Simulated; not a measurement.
# CH4, BLYP: a self-consistent calculation at fixed positions

Program: an electronic-structure code (development build), plane waves with its own PAW datasets. The system is an isolated atom, molecule or cluster in a periodic box.

## Input

Lengths are in Å, energies in eV and positions fractional. Keys for the starting density, mixing and convergence are left out.

```yaml
crystal:
  lattice:
    - [13.101152, 0.0, 0.0]
    - [0.0, 13.080718, 0.0]
    - [0.0, 0.0, 13.187028]
  atoms:
    - { symbol: C, position: [0.511765247, 0.520868435, 0.487869155] }
    - { symbol: H, position: [0.541891651, 0.535154028, 0.562742997] }
    - { symbol: H, position: [0.519594457, 0.440810693, 0.474515256] }
    - { symbol: H, position: [0.559876865, 0.559189307, 0.437257003] }
    - { symbol: H, position: [0.440123135, 0.550302188, 0.478352686] }
kpoints:
  mp_grid: { grid: [1, 1, 1], shift: [0.0, 0.0, 0.0] }
magnetization:
  spin_polarized: false
scf:
  occupations: { method: fermi_dirac }
  lower_state_search: "off"
hamiltonian:
  pseudopotentials: { kind: paw }
  xc: blyp
basis:
  ecutwfc: 420
```

## Result

- Free energy: -316.5629 eV per cell, -63.3126 eV per atom (its zero depends on the PAW datasets)
- Energy extrapolated to zero smearing: -316.5629 eV per cell
- Valence electrons: 8
- k-points at the start of the run: 1
- Spin: not polarised

Electrons near each atom are the smooth valence density's integral over a sphere (radii in Å: C 1.06, H 0.66). The spheres may overlap, only waves up to 11 Å⁻¹ are summed, and the values aren't ionic charges.

| Atom | Electrons |
|---|---|
| C 1 | 4.75 |
| H 2 | 0.89 |
| H 3 | 0.90 |
| H 4 | 0.93 |
| H 5 | 0.96 |

Long-wave Fourier components of the smooth valence density, as its integral over the cell times exp(-iG·r), in electrons:

| h k l | d, Å | Re | Im |
|---|---|---|---|
| 0 0 1 | 13.187 | -7.62 | -0.58 |
| 1 0 0 | 13.101 | -7.61 | 0.66 |
| 0 1 0 | 13.081 | -7.56 | 1.02 |
| 1 0 1 | 9.294 | 7.29 | -0.06 |
| 1 0 -1 | 9.294 | 7.22 | -1.14 |
| 0 1 1 | 9.287 | 7.28 | -0.42 |
| 0 1 -1 | 9.287 | 7.14 | -1.49 |
| 1 1 0 | 9.257 | 7.13 | -1.57 |
| 1 -1 0 | 9.257 | 7.28 | 0.33 |
| 1 1 1 | 7.576 | -6.91 | 0.96 |
| 1 1 -1 | 7.576 | -6.72 | 1.95 |
| 1 -1 1 | 7.576 | -6.90 | -0.84 |
| 1 -1 -1 | 7.576 | -6.97 | 0.18 |
| 0 0 2 | 6.593 | 6.59 | 1.07 |

This state isn't known to be the ground state.
